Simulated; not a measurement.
# OH2, r2SCAN: a self-consistent calculation at fixed positions

Program: an electronic-structure code (development build), plane waves with its own PAW datasets. The system is an isolated atom, molecule or cluster in a periodic box.

## Input

Lengths are in Å, energies in eV and positions fractional. Keys for the starting density, mixing and convergence are left out.

```yaml
crystal:
  lattice:
    - [8.707757, 0.0, 0.0]
    - [0.0, 8.994665, 0.0]
    - [0.0, 0.0, 8.895718]
  atoms:
    - { symbol: O, position: [0.483735389, 0.542796927, 0.534736197] }
    - { symbol: H, position: [0.544287846, 0.558823954, 0.446083248] }
    - { symbol: H, position: [0.455712154, 0.441176046, 0.553916752] }
kpoints:
  mp_grid: { grid: [1, 1, 1], shift: [0.0, 0.0, 0.0] }
magnetization:
  spin_polarized: false
scf:
  occupations: { method: fixed }
  lower_state_search: "off"
hamiltonian:
  pseudopotentials: { kind: paw }
  xc: r2scan
basis:
  ecutwfc: 500
```

## Result

- Free energy: -600.2982 eV per cell, -200.0994 eV per atom (its zero depends on the PAW datasets)
- Valence electrons: 8
- k-points at the start of the run: 1
- Spin: not polarised

Electrons near each atom are the smooth valence density's integral over a sphere (radii in Å: O 0.95, H 0.66). The spheres may overlap, only waves up to 11 Å⁻¹ are summed, and the values aren't ionic charges.

| Atom | Electrons |
|---|---|
| O 1 | 6.00 |
| H 2 | 1.06 |
| H 3 | 1.06 |

Long-wave Fourier components of the smooth valence density, as its integral over the cell times exp(-iG·r), in electrons:

| h k l | d, Å | Re | Im |
|---|---|---|---|
| 0 1 0 | 8.995 | -7.36 | 1.70 |
| 0 0 1 | 8.896 | -7.43 | 1.38 |
| 1 0 0 | 8.708 | -7.54 | -0.65 |
| 0 1 1 | 6.325 | 6.60 | -2.85 |
| 0 1 -1 | 6.325 | 7.08 | -0.31 |
| 1 1 0 | 6.256 | 7.02 | -1.01 |
| 1 -1 0 | 6.256 | 6.86 | 2.20 |
| 1 0 1 | 6.223 | 7.21 | -0.70 |
| 1 0 -1 | 6.223 | 6.81 | 1.92 |
| 1 1 1 | 5.117 | -6.48 | 2.18 |
| 1 1 -1 | 5.117 | -6.58 | -0.30 |
| 1 -1 1 | 5.117 | -6.79 | -0.88 |
| 1 -1 -1 | 5.117 | -5.97 | -3.23 |
| 0 2 0 | 4.497 | 5.70 | -2.88 |

This state isn't known to be the ground state.
